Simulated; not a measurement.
# PdC6Rb2, PBE: a self-consistent calculation at fixed positions

Program: an electronic-structure code (development build), plane waves with its own PAW datasets. The cell is a known structure type with other elements put in, then strained and with its atoms displaced. It was generated, and needn't be a real material.

## Input

Lengths are in Å, energies in eV and positions fractional. Keys for the starting density, mixing and convergence are left out.

```yaml
crystal:
  lattice:
    - [-0.059964, 4.117663, 4.07833]
    - [4.036879, -0.072007, 4.090372]
    - [4.056138, 4.148964, -0.091266]
  atoms:
    - { symbol: Pd, position: [0.99151, 0.995693, 0.014959] }
    - { symbol: C, position: [0.787422, 0.211306, 0.20489] }
    - { symbol: C, position: [0.195703, 0.78801, 0.215314] }
    - { symbol: C, position: [0.207353, 0.795523, 0.791806] }
    - { symbol: C, position: [0.788821, 0.217018, 0.783144] }
    - { symbol: C, position: [0.216755, 0.20711, 0.788626] }
    - { symbol: C, position: [0.778254, 0.793348, 0.20758] }
    - { symbol: Rb, position: [0.235136, 0.265687, 0.243768] }
    - { symbol: Rb, position: [0.749226, 0.74238, 0.766215] }
kpoints:
  mp_grid: { grid: [4, 4, 4], shift: [0.0, 0.5, 0.0] }
magnetization:
  spin_polarized: false
scf:
  occupations: { method: fermi_dirac, width: 0.0234 }
  lower_state_search: "off"
hamiltonian:
  pseudopotentials: { kind: paw }
  xc: pbe
basis:
  ecutwfc: 420
```

## Result

- Free energy: -14975.1309 eV per cell, -1663.9034 eV per atom (its zero depends on the PAW datasets)
- Energy extrapolated to zero smearing: -14975.1193 eV per cell
- Valence electrons: 60
- k-points at the start of the run: 32
- Spin: not polarised

Electrons near each atom are the smooth valence density's integral over a sphere (radii in Å: Pd 1.40, C 1.06, Rb 1.40). The spheres may overlap, only waves up to 11 Å⁻¹ are summed, and the values aren't ionic charges.

| Atom | Electrons |
|---|---|
| Pd 1 | 20.47 |
| C 2 | 3.88 |
| C 3 | 3.78 |
| C 4 | 3.68 |
| C 5 | 3.51 |
| C 6 | 3.53 |
| C 7 | 3.70 |
| Rb 8 | 7.56 |
| Rb 9 | 7.56 |

Long-wave Fourier components of the smooth valence density, as its integral over the cell times exp(-iG·r), in electrons:

| h k l | d, Å | Re | Im |
|---|---|---|---|
| 0 0 1 | 4.817 | 20.0 | -1.33 |
| 0 1 0 | 4.786 | 18.3 | 0.35 |
| 1 0 0 | 4.770 | 19.6 | 0.92 |
| 1 1 1 | 4.677 | 18.7 | -0.07 |
| 1 0 1 | 4.168 | 9.10 | -0.69 |
| 1 1 0 | 4.128 | 8.87 | 0.90 |
| 0 1 1 | 4.076 | 9.07 | -0.19 |
| 0 1 -1 | 2.971 | 15.9 | 1.40 |
| 1 -1 0 | 2.929 | 15.8 | 0.57 |
| 1 0 -1 | 2.929 | 15.7 | 2.46 |
| 1 1 2 | 2.899 | 15.7 | -1.54 |
| 2 1 1 | 2.897 | 15.7 | 0.37 |
| 1 2 1 | 2.873 | 15.6 | -0.05 |
| 1 -1 1 | 2.526 | 10.6 | -0.74 |

This state isn't known to be the ground state.
